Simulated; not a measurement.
# ErSi2Rh2, PBE: a self-consistent calculation at fixed positions

Program: an electronic-structure code (development build), plane waves with its own PAW datasets. The cell is a known structure type with other elements put in, then strained and with its atoms displaced. It was generated, and needn't be a real material.

## Input

Lengths are in Å, energies in eV and positions fractional. Keys for the starting density, mixing and convergence are left out.

```yaml
crystal:
  lattice:
    - [0.018661, 4.062115, 0.093382]
    - [4.024526, 0.018661, 0.045822]
    - [1.967167, 1.929469, -4.709812]
  atoms:
    - { symbol: Er, position: [0.000803, 0.01451, 0.997624] }
    - { symbol: Si, position: [0.360693, 0.369276, 0.273901] }
    - { symbol: Si, position: [0.639335, 0.613614, 0.737465] }
    - { symbol: Rh, position: [0.75363, 0.264257, 0.482702] }
    - { symbol: Rh, position: [0.246152, 0.736757, 0.5262] }
kpoints:
  mp_grid: { grid: [5, 5, 4], shift: [0.5, 0.0, 0.5] }
magnetization:
  spin_polarized: false
scf:
  occupations: { method: fermi_dirac }
  lower_state_search: "off"
hamiltonian:
  pseudopotentials: { kind: paw }
  xc: pbe
basis:
  ecutwfc: 420
```

## Result

- Free energy: -26168.0241 eV per cell, -5233.6048 eV per atom (its zero depends on the PAW datasets)
- Energy extrapolated to zero smearing: -26167.7344 eV per cell
- Valence electrons: 64
- k-points at the start of the run: 50
- Spin: not polarised

Electrons near each atom are the smooth valence density's integral over a sphere (radii in Å: Er 1.40, Si 1.40, Rh 1.40). The spheres may overlap, only waves up to 11 Å⁻¹ are summed, and the values aren't ionic charges.

| Atom | Electrons |
|---|---|
| Er 1 | 20.06 |
| Si 2 | 4.17 |
| Si 3 | 4.18 |
| Rh 4 | 16.82 |
| Rh 5 | 16.81 |

Long-wave Fourier components of the smooth valence density, as the integral over the cell of the density times exp(-iG·r), in electrons:

| h k l | d, Å | Re | Im |
|---|---|---|---|
| 0 0 1 | 4.775 | -10.1 | 1.07 |
| 1 0 0 | 3.799 | 14.9 | -0.08 |
| 0 1 0 | 3.738 | 11.6 | -1.64 |
| 0 1 1 | 3.679 | 12.9 | -1.26 |
| 1 0 1 | 3.675 | 16.8 | 0.17 |
| 1 1 1 | 2.870 | -4.68 | -0.47 |
| 1 -1 0 | 2.845 | -4.65 | 1.02 |
| 1 0 -1 | 2.563 | 11.1 | -0.31 |
| 0 1 -1 | 2.524 | 17.7 | -1.18 |
| 1 1 0 | 2.514 | 30.6 | -1.28 |
| 0 1 2 | 2.470 | 16.7 | -0.98 |
| 1 -1 -1 | 2.462 | 29.8 | 1.47 |
| 1 0 2 | 2.451 | 8.98 | 0.49 |
| 1 -1 1 | 2.427 | 29.3 | 0.84 |

This state isn't known to be the ground state. Spin polarisation was switched off, and a magnetic state may lie much lower.
